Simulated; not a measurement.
# V8Sb2F4, a composed functional +U: a self-consistent calculation at fixed positions

Program: an electronic-structure code (development build), plane waves with its own PAW datasets. The cell is a stack of two films. It was generated, and needn't be a real material.

## Input

Lengths are in Å, energies in eV and positions fractional. Keys for the starting density, mixing and convergence are left out.

```yaml
crystal:
  lattice:
    - [4.715403, -0.043943, 0.153507]
    - [-0.043943, 4.770427, 0.007651]
    - [0.290821, 0.014494, 8.814674]
  atoms:
    - { symbol: V, position: [0.960044, 0.627517, 0.204788], spin: 1.4 }
    - { symbol: V, position: [0.225007, 0.37756, 0.477663], spin: -1.4 }
    - { symbol: V, position: [0.464963, 0.629465, 0.206771], spin: 1.4 }
    - { symbol: V, position: [0.211964, 0.872335, 0.476379], spin: -1.4 }
    - { symbol: V, position: [0.718431, 0.126057, 0.340951], spin: 1.4 }
    - { symbol: V, position: [0.719924, 0.123163, 0.063226], spin: -1.4 }
    - { symbol: Sb, position: [0.71838, 0.63059, 0.471805], spin: 0.0 }
    - { symbol: Sb, position: [0.214235, 0.129226, 0.20495], spin: 0.0 }
    - { symbol: F, position: [0.863406, 0.287323, 0.686355], spin: 0.0 }
    - { symbol: F, position: [0.748905, 0.786197, 0.86035], spin: 0.0 }
    - { symbol: F, position: [0.255447, 0.673111, 0.684562], spin: 0.0 }
    - { symbol: F, position: [0.366387, 0.173045, 0.856742], spin: 0.0 }
    - { symbol: V, position: [0.568257, 0.978427, 0.691454], spin: 1.4 }
    - { symbol: V, position: [0.069978, 0.477199, 0.863382], spin: -1.4 }
  symmetry: { detect: false, time_reversal: true }
kpoints:
  mp_grid: { grid: [4, 4, 2], shift: [0.5, 0.0, 0.5] }
magnetization:
  spin_polarized: true
scf:
  occupations: { method: methfessel_paxton, width: 0.0519 }
hamiltonian:
  pseudopotentials: { kind: paw }
  xc:
    exchange: { pbe: { weight: 1.0, kappa: 0.922, mu: 0.1424 } }
    correlation: lda
  hubbard:
    projectors: all-electron-ortho-atomic
    sites: [{ species: V, l: d, u_eff: 5.46 }]
basis:
  ecutwfc: 420
```

## Result

- Free energy: -39458.7499 eV per cell, -2818.4821 eV per atom (its zero depends on the PAW datasets)
- Energy extrapolated to zero smearing: -39458.7499 eV per cell
- Valence electrons: 162
- k-points at the start of the run: 16
- Spin: collinear
- Total spin moment of the cell: about 0.0 μB

Electrons near each atom are the smooth valence density's integral over a sphere (radii in Å: V 1.40, Sb 1.40, F 0.96). The spheres may overlap, only waves up to 11 Å⁻¹ are summed, and the values aren't ionic charges. The spin moments are the program's own, from other spheres that don't overlap.

| Atom | Electrons | Spin moment, μB |
|---|---|---|
| V 1 | 12.67 | -2.61 |
| V 2 | 12.54 | 2.59 |
| V 3 | 12.58 | 2.56 |
| V 4 | 12.70 | -2.34 |
| V 5 | 12.61 | -2.64 |
| V 6 | 12.22 | 2.77 |
| Sb 7 | 13.84 | 0.04 |
| Sb 8 | 13.79 | 0.00 |
| F 9 | 6.78 | 0.01 |
| F 10 | 6.77 | 0.00 |
| F 11 | 6.84 | -0.01 |
| F 12 | 6.80 | 0.00 |
| V 13 | 12.54 | 2.08 |
| V 14 | 12.10 | -2.17 |

Long-wave Fourier components of the smooth valence density, as its integral over the cell times exp(-iG·r), in electrons:

| h k l | d, Å | Re | Im |
|---|---|---|---|
| 0 0 1 | 8.800 | -15.9 | -14.4 |
| 0 1 0 | 4.770 | 0.19 | 0.63 |
| 1 0 0 | 4.707 | -0.10 | 0.63 |
| 0 0 2 | 4.400 | -14.1 | 1.31 |
| 1 0 1 | 4.269 | 4.27 | 5.79 |
| 0 1 1 | 4.201 | 2.23 | -10.2 |
| 0 1 -1 | 4.186 | 4.03 | -9.90 |
| 1 0 -1 | 4.042 | 2.87 | 8.68 |
| 1 -1 0 | 3.382 | -15.4 | 10.8 |
| 1 0 2 | 3.325 | 1.82 | 6.46 |
| 1 1 0 | 3.320 | -20.5 | 5.20 |
| 0 1 2 | 3.241 | 0.21 | -6.31 |
| 0 1 -2 | 3.228 | -5.81 | 5.57 |
| 1 -1 1 | 3.205 | -11.5 | -13.4 |

This state isn't known to be the ground state.
